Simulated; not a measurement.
# NaZn4As3, r2SCAN: a self-consistent calculation at fixed positions

Program: an electronic-structure code (development build), plane waves with its own PAW datasets. The cell is a slab in vacuum. It was generated, and needn't be a real material.

## Input

Lengths are in Å, energies in eV and positions fractional. Keys for the starting density, mixing and convergence are left out.

```yaml
crystal:
  lattice:
    - [4.328284, 0.0, 0.0]
    - [2.211681, -3.635523, 0.0]
    - [0.0, 0.0, 26.36579392]
  atoms:
    - { symbol: Na, position: [0.312074, 0.465126, 0.42532098] }
    - { symbol: Zn, position: [0.063105, 0.047968, 0.32238741] }
    - { symbol: Zn, position: [0.688936, 0.745065, 0.51997356] }
    - { symbol: Zn, position: [0.988649, 0.151465, 0.58306689] }
    - { symbol: Zn, position: [0.340868, 0.424385, 0.67761259] }
    - { symbol: As, position: [0.038878, 0.078684, 0.4971134] }
    - { symbol: As, position: [0.734554, 0.758137, 0.34491199] }
    - { symbol: As, position: [0.652561, 0.86484, 0.63152998] }
kpoints:
  mp_grid: { grid: [5, 5, 1], shift: [0.5, 0.5, 0.0] }
magnetization:
  spin_polarized: false
scf:
  occupations: { method: fermi_dirac, width: 0.1063 }
  lower_state_search: "off"
hamiltonian:
  pseudopotentials: { kind: paw }
  xc: r2scan
efield:
  axis: 3
  dipole_correction: true
basis:
  ecutwfc: 500
```

## Result

- Free energy: -29385.2410 eV per cell, -3673.1551 eV per atom (its zero depends on the PAW datasets)
- Energy extrapolated to zero smearing: -29385.1867 eV per cell
- Valence electrons: 102
- k-points at the start of the run: 13
- Spin: not polarised

Electrons near each atom are the smooth valence density's integral over a sphere (radii in Å: Na 1.40, Zn 1.40, As 1.40). The spheres may overlap, only waves up to 11 Å⁻¹ are summed, and the values aren't ionic charges.

| Atom | Electrons |
|---|---|
| Na 1 | 8.21 |
| Zn 2 | 11.11 |
| Zn 3 | 11.22 |
| Zn 4 | 11.24 |
| Zn 5 | 10.98 |
| As 6 | 14.25 |
| As 7 | 14.01 |
| As 8 | 14.02 |

Long-wave Fourier components of the smooth valence density, as its integral over the cell times exp(-iG·r), in electrons:

| h k l | d, Å | Re | Im |
|---|---|---|---|
| 0 0 1 | 26.366 | -74.0 | 1.73 |
| 0 0 2 | 13.183 | 16.0 | -6.39 |
| 0 0 3 | 8.789 | 21.2 | 12.0 |
| 0 0 4 | 6.591 | -13.5 | -13.1 |
| 0 0 5 | 5.273 | -17.8 | 6.61 |
| 0 0 6 | 4.394 | 34.8 | 3.52 |
| 0 0 7 | 3.767 | -22.9 | -9.05 |
| 1 1 0 | 3.740 | -7.77 | -7.57 |
| 1 1 1 | 3.703 | -3.50 | 6.08 |
| 1 1 -1 | 3.703 | 12.2 | 12.6 |
| 1 0 0 | 3.698 | 10.0 | 9.26 |
| 1 0 1 | 3.662 | -7.84 | -18.9 |
| 1 0 -1 | 3.662 | -11.6 | 2.66 |
| 0 1 0 | 3.635 | 16.7 | 7.64 |

This state isn't known to be the ground state.
